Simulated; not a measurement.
# Ru4Er2, a composed functional: a self-consistent calculation at fixed positions

Program: an electronic-structure code (development build), plane waves with its own PAW datasets. The cell is a slab in vacuum. It was generated, and needn't be a real material.

## Input

Lengths are in Å, energies in eV and positions fractional. Keys for the starting density, mixing and convergence are left out.

```yaml
crystal:
  lattice:
    - [5.348983, 0.0, 0.0]
    - [2.644755, 4.651068, 0.0]
    - [0.0, 0.0, 19.85870501]
  atoms:
    - { symbol: Ru, position: [0.884028, 0.876142, 0.56984655] }
    - { symbol: Ru, position: [0.662417, 0.737509, 0.45397754] }
    - { symbol: Ru, position: [0.889752, 0.351336, 0.56789652] }
    - { symbol: Ru, position: [0.416042, 0.856483, 0.57197612] }
    - { symbol: Er, position: [0.030674, 0.058679, 0.42802388] }
    - { symbol: Er, position: [0.410827, 0.367216, 0.49724965] }
kpoints:
  mp_grid: { grid: [4, 4, 1], shift: [0.5, 0.5, 0.0] }
magnetization:
  spin_polarized: false
scf:
  occupations: { method: fermi_dirac }
  lower_state_search: "off"
hamiltonian:
  pseudopotentials: { kind: paw }
  xc:
    exchange: { pbe: { weight: 1.0, kappa: 0.857, mu: 0.151 } }
    correlation: lyp
efield:
  axis: 3
  dipole_correction: true
  amplitude: -0.148
basis:
  ecutwfc: 420
```

## Result

- Free energy: -47276.6180 eV per cell, -7879.4363 eV per atom (its zero depends on the PAW datasets)
- Energy extrapolated to zero smearing: -47275.9275 eV per cell
- Valence electrons: 108
- k-points at the start of the run: 8
- Spin: not polarised

Electrons near each atom are the smooth valence density's integral over a sphere (radii in Å: Ru 1.40, Er 1.40). The spheres may overlap, only waves up to 11 Å⁻¹ are summed, and the values aren't ionic charges.

| Atom | Electrons |
|---|---|
| Ru 1 | 14.99 |
| Ru 2 | 14.96 |
| Ru 3 | 14.99 |
| Ru 4 | 14.99 |
| Er 5 | 19.99 |
| Er 6 | 20.07 |

Long-wave Fourier components of the smooth valence density, as its integral over the cell times exp(-iG·r), in electrons:

| h k l | d, Å | Re | Im |
|---|---|---|---|
| 0 0 1 | 19.859 | -99.3 | 5.87 |
| 0 0 2 | 9.929 | 75.8 | -9.66 |
| 0 0 3 | 6.620 | -44.2 | 10.1 |
| 0 0 4 | 4.965 | 12.4 | -7.33 |
| 0 1 0 | 4.651 | 13.0 | 1.66 |
| 1 0 0 | 4.650 | 3.85 | 8.21 |
| 1 1 0 | 4.624 | 7.68 | -11.9 |
| 0 1 1 | 4.529 | -13.6 | -3.42 |
| 0 1 -1 | 4.529 | -7.09 | 1.82 |
| 1 0 1 | 4.527 | -4.43 | -9.24 |
| 1 0 -1 | 4.527 | 0.96 | -4.94 |
| 1 1 1 | 4.504 | -7.30 | 5.59 |
| 1 1 -1 | 4.504 | -5.95 | 13.2 |
| 0 1 2 | 4.212 | 8.41 | 3.08 |

This state isn't known to be the ground state.
